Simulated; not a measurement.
# K4I4, r2SCAN: a self-consistent calculation at fixed positions

Program: an electronic-structure code (development build), plane waves with its own PAW datasets. The cell is strained, with displaced atoms. It was generated, and needn't be a real material.

## Input

Lengths are in Å, energies in eV and positions fractional. Keys for the starting density, mixing and convergence are left out.

```yaml
crystal:
  lattice:
    - [9.447085, 0.027964, -0.079264]
    - [0.015907, 5.322744, 0.046507]
    - [-0.054717, 0.056442, 6.45011]
  atoms:
    - { symbol: K, position: [0.833823, 0.262187, 0.029708] }
    - { symbol: K, position: [0.681343, 0.245351, 0.509797] }
    - { symbol: K, position: [0.273999, 0.75599, 0.488769] }
    - { symbol: K, position: [0.20397, 0.758572, 0.995805] }
    - { symbol: I, position: [0.092263, 0.250243, 0.276897] }
    - { symbol: I, position: [0.447343, 0.215469, 0.751531] }
    - { symbol: I, position: [0.586301, 0.744218, 0.216064] }
    - { symbol: I, position: [0.924407, 0.799188, 0.757158] }
kpoints:
  mp_grid: { grid: [2, 4, 3], shift: [0.5, 0.5, 0.0] }
magnetization:
  spin_polarized: false
scf:
  occupations: { method: fermi_dirac }
  lower_state_search: "off"
hamiltonian:
  pseudopotentials: { kind: paw }
  xc: r2scan
basis:
  ecutwfc: 500
```

## Result

- Free energy: -36292.8087 eV per cell, -4536.6011 eV per atom (its zero depends on the PAW datasets)
- Energy extrapolated to zero smearing: -36292.8087 eV per cell
- Valence electrons: 104
- k-points at the start of the run: 12
- Spin: not polarised

Electrons near each atom are the smooth valence density's integral over a sphere (radii in Å: K 1.40, I 1.40). The spheres may overlap, only waves up to 11 Å⁻¹ are summed, and the values aren't ionic charges.

| Atom | Electrons |
|---|---|
| K 1 | 7.89 |
| K 2 | 7.92 |
| K 3 | 7.83 |
| K 4 | 7.86 |
| I 5 | 15.20 |
| I 6 | 15.20 |
| I 7 | 15.15 |
| I 8 | 15.18 |

Long-wave Fourier components of the smooth valence density, as its integral over the cell times exp(-iG·r), in electrons:

| h k l | d, Å | Re | Im |
|---|---|---|---|
| 1 0 0 | 9.446 | 0.50 | 0.22 |
| 0 0 1 | 6.449 | 1.38 | -0.74 |
| 1 0 -1 | 5.368 | 7.41 | 4.28 |
| 0 1 0 | 5.322 | 7.21 | -0.37 |
| 1 0 1 | 5.284 | 3.48 | 1.56 |
| 2 0 0 | 4.723 | 10.8 | -6.04 |
| 1 1 0 | 4.649 | 1.21 | 1.25 |
| 1 -1 0 | 4.625 | 0.88 | -1.59 |
| 0 1 1 | 4.141 | -0.75 | 12.6 |
| 0 1 -1 | 4.070 | -0.15 | -1.83 |
| 2 0 -1 | 3.841 | 40.0 | -2.18 |
| 1 -1 -1 | 3.801 | -40.1 | 4.30 |
| 1 1 1 | 3.784 | -44.3 | -0.27 |
| 2 0 1 | 3.780 | -34.7 | 11.6 |

This state isn't known to be the ground state.
